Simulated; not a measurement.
# Zn4K4O6, r2SCAN: a self-consistent calculation at fixed positions

Program: an electronic-structure code (development build), plane waves with its own PAW datasets. The cell is a known structure type with other elements put in, then strained and with its atoms displaced. It was generated, and needn't be a real material.

## Input

Lengths are in Å, energies in eV and positions fractional. Keys for the starting density, mixing and convergence are left out.

```yaml
crystal:
  lattice:
    - [6.40041, -0.013253, -0.001117]
    - [-0.013554, 6.561013, -0.008575]
    - [-2.995415, -0.001319, 5.70452]
  atoms:
    - { symbol: Zn, position: [0.348129, 0.105534, 0.072843] }
    - { symbol: Zn, position: [0.61371, 0.619717, 0.407441] }
    - { symbol: Zn, position: [0.627453, 0.895647, 0.916398] }
    - { symbol: Zn, position: [0.340014, 0.39803, 0.587243] }
    - { symbol: K, position: [0.141972, 0.87751, 0.406525] }
    - { symbol: K, position: [0.852267, 0.36739, 0.102499] }
    - { symbol: K, position: [0.852999, 0.155852, 0.572311] }
    - { symbol: K, position: [0.156479, 0.641681, 0.923285] }
    - { symbol: O, position: [0.386527, 0.409885, 0.217984] }
    - { symbol: O, position: [0.619078, 0.913624, 0.231503] }
    - { symbol: O, position: [0.595502, 0.547859, 0.719995] }
    - { symbol: O, position: [0.364585, 0.079708, 0.727121] }
    - { symbol: O, position: [0.981452, 0.97401, 0.973636] }
    - { symbol: O, position: [0.00882, 0.516373, 0.480565] }
kpoints:
  mp_grid: { grid: [3, 3, 3], shift: [0.5, 0.5, 0.0] }
magnetization:
  spin_polarized: false
scf:
  occupations: { method: gaussian, width: 0.0143 }
  lower_state_search: "off"
hamiltonian:
  pseudopotentials: { kind: paw }
  xc: r2scan
basis:
  ecutwfc: 500
```

## Result

- Free energy: -22886.1047 eV per cell, -1634.7218 eV per atom (its zero depends on the PAW datasets)
- Energy extrapolated to zero smearing: -22886.1047 eV per cell
- Valence electrons: 120
- k-points at the start of the run: 14
- Spin: not polarised

Electrons near each atom are the smooth valence density's integral over a sphere (radii in Å: Zn 1.40, K 1.40, O 0.95). The spheres may overlap, only waves up to 11 Å⁻¹ are summed, and the values aren't ionic charges.

| Atom | Electrons |
|---|---|
| Zn 1 | 11.13 |
| Zn 2 | 11.17 |
| Zn 3 | 11.24 |
| Zn 4 | 11.72 |
| K 5 | 7.96 |
| K 6 | 7.94 |
| K 7 | 7.89 |
| K 8 | 7.97 |
| O 9 | 5.60 |
| O 10 | 5.61 |
| O 11 | 5.67 |
| O 12 | 5.60 |
| O 13 | 5.57 |
| O 14 | 5.60 |

Long-wave Fourier components of the smooth valence density, as the integral over the cell of the density times exp(-iG·r), in electrons:

| h k l | d, Å | Re | Im |
|---|---|---|---|
| 0 1 0 | 6.561 | -0.15 | 0.47 |
| 0 0 1 | 5.704 | 0.32 | -1.24 |
| 1 0 0 | 5.666 | -14.9 | -3.72 |
| 1 0 -1 | 5.496 | -3.59 | 0.79 |
| 0 1 -1 | 4.310 | 21.1 | -0.11 |
| 0 1 1 | 4.299 | 24.1 | 2.15 |
| 1 -1 0 | 4.299 | 10.3 | 1.96 |
| 1 1 0 | 4.278 | -8.07 | -0.02 |
| 1 -1 -1 | 4.218 | -8.98 | -2.47 |
| 1 1 -1 | 4.209 | -7.71 | 1.43 |
| 1 0 1 | 3.321 | 1.29 | -0.20 |
| 0 2 0 | 3.280 | 24.2 | 2.57 |
| 1 0 -2 | 3.219 | 26.1 | -5.79 |
| 2 0 -1 | 3.198 | -0.38 | 3.28 |

This state isn't known to be the ground state.
